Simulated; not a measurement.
# B3Pt9Li3, r2SCAN: a self-consistent calculation at fixed positions

Program: an electronic-structure code (development build), plane waves with its own PAW datasets. The cell is a slab in vacuum. It was generated, and needn't be a real material.

## Input

Lengths are in Å, energies in eV and positions fractional. Keys for the starting density, mixing and convergence are left out.

```yaml
crystal:
  lattice:
    - [8.55668, 0.0, 0.0]
    - [-4.987697, 8.381695, 0.0]
    - [0.0, 0.0, 19.34797999]
  atoms:
    - { symbol: B, position: [0.014692, 0.998745, 0.43932235] }
    - { symbol: B, position: [0.408077, 0.791656, 0.55488228] }
    - { symbol: B, position: [0.724221, 0.39561, 0.46225055] }
    - { symbol: Pt, position: [0.370735, 0.564568, 0.51683008] }
    - { symbol: Pt, position: [0.176092, 0.715964, 0.48314222] }
    - { symbol: Pt, position: [0.496829, 0.846615, 0.47314952] }
    - { symbol: Pt, position: [0.719713, 0.246968, 0.55382088] }
    - { symbol: Pt, position: [0.872128, 0.57614, 0.51487982] }
    - { symbol: Pt, position: [0.512737, 0.381033, 0.54237657] }
    - { symbol: Li, position: [0.737133, 0.784541, 0.56067765] }
    - { symbol: Li, position: [0.991031, 0.354351, 0.458111] }
    - { symbol: Li, position: [0.357065, 0.067359, 0.5111289] }
    - { symbol: Pt, position: [0.208676, 0.211142, 0.48870805] }
    - { symbol: Pt, position: [0.055706, 0.909242, 0.54209796] }
    - { symbol: Pt, position: [0.863983, 0.067546, 0.50615432] }
kpoints:
  mp_grid: { grid: [3, 2, 1], shift: [0.5, 0.5, 0.0] }
magnetization:
  spin_polarized: false
scf:
  occupations: { method: fermi_dirac }
  lower_state_search: "off"
hamiltonian:
  pseudopotentials: { kind: paw }
  xc: r2scan
efield:
  axis: 3
  dipole_correction: true
  amplitude: -0.252
basis:
  ecutwfc: 500
```

## Result

- Free energy: -113902.7309 eV per cell, -7593.5154 eV per atom (its zero depends on the PAW datasets)
- Energy extrapolated to zero smearing: -113902.5260 eV per cell
- Valence electrons: 180
- k-points at the start of the run: 3
- Spin: not polarised

Electrons near each atom are the smooth valence density's integral over a sphere (radii in Å: B 1.15, Pt 1.40, Li 1.40). The spheres may overlap, only waves up to 11 Å⁻¹ are summed, and the values aren't ionic charges.

| Atom | Electrons |
|---|---|
| B 1 | 2.51 |
| B 2 | 3.42 |
| B 3 | 2.85 |
| Pt 4 | 16.92 |
| Pt 5 | 17.27 |
| Pt 6 | 17.45 |
| Pt 7 | 16.82 |
| Pt 8 | 17.32 |
| Pt 9 | 16.99 |
| Li 10 | 2.74 |
| Li 11 | 2.57 |
| Li 12 | 3.06 |
| Pt 13 | 17.11 |
| Pt 14 | 16.95 |
| Pt 15 | 16.99 |

Long-wave Fourier components of the smooth valence density, as the integral over the cell of the density times exp(-iG·r), in electrons:

| h k l | d, Å | Re | Im |
|---|---|---|---|
| 0 0 1 | 19.348 | -174 | 13.2 |
| 0 0 2 | 9.674 | 157 | -24.1 |
| 0 1 0 | 8.382 | -0.26 | 2.52 |
| 1 -1 0 | 7.873 | 1.13 | -3.82 |
| 0 1 1 | 7.691 | 5.74 | -5.83 |
| 0 1 -1 | 7.691 | -4.80 | -0.16 |
| 1 0 0 | 7.353 | 2.77 | -5.30 |
| 1 -1 1 | 7.292 | 6.37 | 5.54 |
| 1 -1 -1 | 7.292 | -8.99 | 0.52 |
| 1 0 1 | 6.874 | -9.93 | 4.27 |
| 1 0 -1 | 6.874 | 3.88 | 7.68 |
| 0 0 3 | 6.449 | -132 | 31.1 |
| 0 1 2 | 6.335 | -10.7 | 9.63 |
| 0 1 -2 | 6.335 | 8.70 | -1.08 |

This state isn't known to be the ground state.
